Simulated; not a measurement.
# Sc3CoC4, a composed functional +U: a self-consistent calculation at fixed positions

Program: an electronic-structure code (development build), plane waves with its own PAW datasets. The cell is a slab in vacuum. It was generated, and needn't be a real material.

## Input

Lengths are in Å, energies in eV and positions fractional. Keys for the starting density, mixing and convergence are left out.

```yaml
crystal:
  lattice:
    - [5.494338, 0.0, 0.0]
    - [0.793831, -6.38049, 0.0]
    - [0.0, 0.0, 12.590731]
  atoms:
    - { symbol: Sc, position: [0.177751, 0.920517, 0.09726] }
    - { symbol: Sc, position: [0.923326, 0.494283, 0.109875] }
    - { symbol: Sc, position: [0.462349, 0.315321, 0.080419] }
    - { symbol: Co, position: [0.687412, 0.900896, 0.103216] }
    - { symbol: C, position: [0.05626, 0.244787, 0.034272] }
    - { symbol: C, position: [0.868647, 0.159078, 0.08101] }
    - { symbol: C, position: [0.350984, 0.559453, 0.171515] }
    - { symbol: C, position: [0.499807, 0.653435, 0.105698] }
kpoints:
  mp_grid: { grid: [4, 3, 1], shift: [0.5, 0.5, 0.0] }
magnetization:
  spin_polarized: false
scf:
  occupations: { method: gaussian, width: 0.0767 }
  lower_state_search: "off"
hamiltonian:
  pseudopotentials: { kind: paw }
  xc: { exchange: r2scan, correlation: pbe }
  hubbard: { projectors: atomic, sites: [{ species: Co, l: d, u_eff: 4.96 }] }
basis:
  ecutwfc: 500
```

## Result

- Free energy: -12550.6964 eV per cell, -1568.8370 eV per atom (its zero depends on the PAW datasets)
- Energy extrapolated to zero smearing: -12550.6905 eV per cell
- Valence electrons: 66
- k-points at the start of the run: 6
- Spin: not polarised

Electrons near each atom are the smooth valence density's integral over a sphere (radii in Å: Sc 1.40, Co 1.39, C 1.06). The spheres may overlap, only waves up to 11 Å⁻¹ are summed, and the values aren't ionic charges.

| Atom | Electrons |
|---|---|
| Sc 1 | 9.69 |
| Sc 2 | 9.89 |
| Sc 3 | 9.91 |
| Co 4 | 16.78 |
| C 5 | 4.30 |
| C 6 | 4.25 |
| C 7 | 4.16 |
| C 8 | 4.22 |

Eigenvalues of the Hubbard occupation matrices (for one spin):

- Co 4 3d: 0.44 0.87 0.93 0.95 0.97

Long-wave Fourier components of the smooth valence density, as its integral over the cell times exp(-iG·r), in electrons:

| h k l | d, Å | Re | Im |
|---|---|---|---|
| 0 0 1 | 12.591 | 51.4 | -36.5 |
| 0 1 0 | 6.380 | 4.72 | 2.46 |
| 0 0 2 | 6.295 | 18.3 | -52.3 |
| 0 1 1 | 5.691 | 9.72 | -1.41 |
| 0 1 -1 | 5.691 | 0.67 | 1.56 |
| 1 0 0 | 5.452 | -2.71 | 6.86 |
| 1 0 1 | 5.003 | 2.69 | 8.71 |
| 1 0 -1 | 5.003 | -5.46 | 3.19 |
| 0 1 2 | 4.481 | 9.87 | -9.58 |
| 0 1 -2 | 4.481 | -0.42 | -0.17 |
| 1 1 0 | 4.423 | -5.13 | 2.72 |
| 0 0 3 | 4.197 | -12.5 | -44.0 |
| 1 1 1 | 4.173 | -1.98 | 4.24 |
| 1 1 -1 | 4.173 | -7.12 | -1.23 |

This state isn't known to be the ground state.
